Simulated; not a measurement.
# In4As4La2, a composed functional: a self-consistent calculation at fixed positions

Program: an electronic-structure code (development build), plane waves with its own PAW datasets. The cell is a known structure type with other elements put in, then strained and with its atoms displaced. It was generated, and needn't be a real material.

## Input

Lengths are in Å, energies in eV and positions fractional. Keys for the starting density, mixing and convergence are left out.

```yaml
crystal:
  lattice:
    - [4.136628, 0.036864, 0.019983]
    - [-2.036389, 3.568829, 0.090599]
    - [0.085392, 0.496336, 18.085428]
  atoms:
    - { symbol: In, position: [0.342864, 0.651167, 0.1706] }
    - { symbol: In, position: [0.681737, 0.353444, 0.670582] }
    - { symbol: In, position: [0.3305, 0.658124, 0.328499] }
    - { symbol: In, position: [0.681752, 0.337089, 0.830354] }
    - { symbol: As, position: [0.347183, 0.677311, 0.602286] }
    - { symbol: As, position: [0.664466, 0.326258, 0.098539] }
    - { symbol: As, position: [0.329749, 0.658916, 0.897756] }
    - { symbol: As, position: [0.671422, 0.338136, 0.398517] }
    - { symbol: La, position: [0.00986, 0.01197, 0.005043] }
    - { symbol: La, position: [0.983938, 0.993881, 0.499422] }
kpoints:
  mp_grid: { grid: [3, 3, 1], shift: [0, 0, 0] }
magnetization:
  spin_polarized: false
scf:
  occupations: { method: fermi_dirac, width: 0.1397 }
hamiltonian:
  pseudopotentials: { kind: paw }
  xc: { preset: r2scan0, exx: 0.262 }
basis:
  ecutwfc: 500
```

## Result

The hybrid ran on the mesh above. Its free energy and density were then corrected to a 5×5×1 mesh, by adding the change that an r2SCAN run showed between the two meshes.

- Free energy: -54437.5888 eV per cell, -5443.7589 eV per atom (its zero depends on the PAW datasets)
- Valence electrons: 134
- k-points at the start of the run: 5
- Spin: not polarised

Electrons near each atom are the smooth valence density's integral over a sphere (radii in Å: In 1.40, As 1.40, La 1.40). The spheres may overlap, only waves up to 11 Å⁻¹ are summed, and the values aren't ionic charges.

| Atom | Electrons |
|---|---|
| In 1 | 11.45 |
| In 2 | 11.46 |
| In 3 | 11.45 |
| In 4 | 11.46 |
| As 5 | 14.28 |
| As 6 | 14.31 |
| As 7 | 14.26 |
| As 8 | 14.27 |
| La 9 | 8.23 |
| La 10 | 8.22 |

Long-wave Fourier components of the smooth valence density, as its integral over the cell times exp(-iG·r), in electrons:

| h k l | d, Å | Re | Im |
|---|---|---|---|
| 0 0 1 | 18.064 | 0.29 | -0.10 |
| 0 0 2 | 9.032 | 9.90 | -0.37 |
| 0 0 3 | 6.021 | 0.66 | -0.86 |
| 0 0 4 | 4.516 | -43.7 | -1.49 |
| 0 0 5 | 3.613 | -0.46 | -2.84 |
| 1 0 0 | 3.609 | -29.1 | 1.63 |
| 0 1 0 | 3.583 | -31.5 | -0.16 |
| 1 0 1 | 3.564 | -3.75 | -0.51 |
| 1 -1 0 | 3.555 | -28.3 | 1.76 |
| 0 1 1 | 3.552 | 1.62 | -2.12 |
| 1 0 -1 | 3.515 | 3.97 | -2.06 |
| 1 -1 -1 | 3.502 | -3.71 | 1.62 |
| 0 1 -1 | 3.478 | -2.05 | -1.61 |
| 1 -1 1 | 3.475 | 3.29 | -1.13 |

This state isn't known to be the ground state.
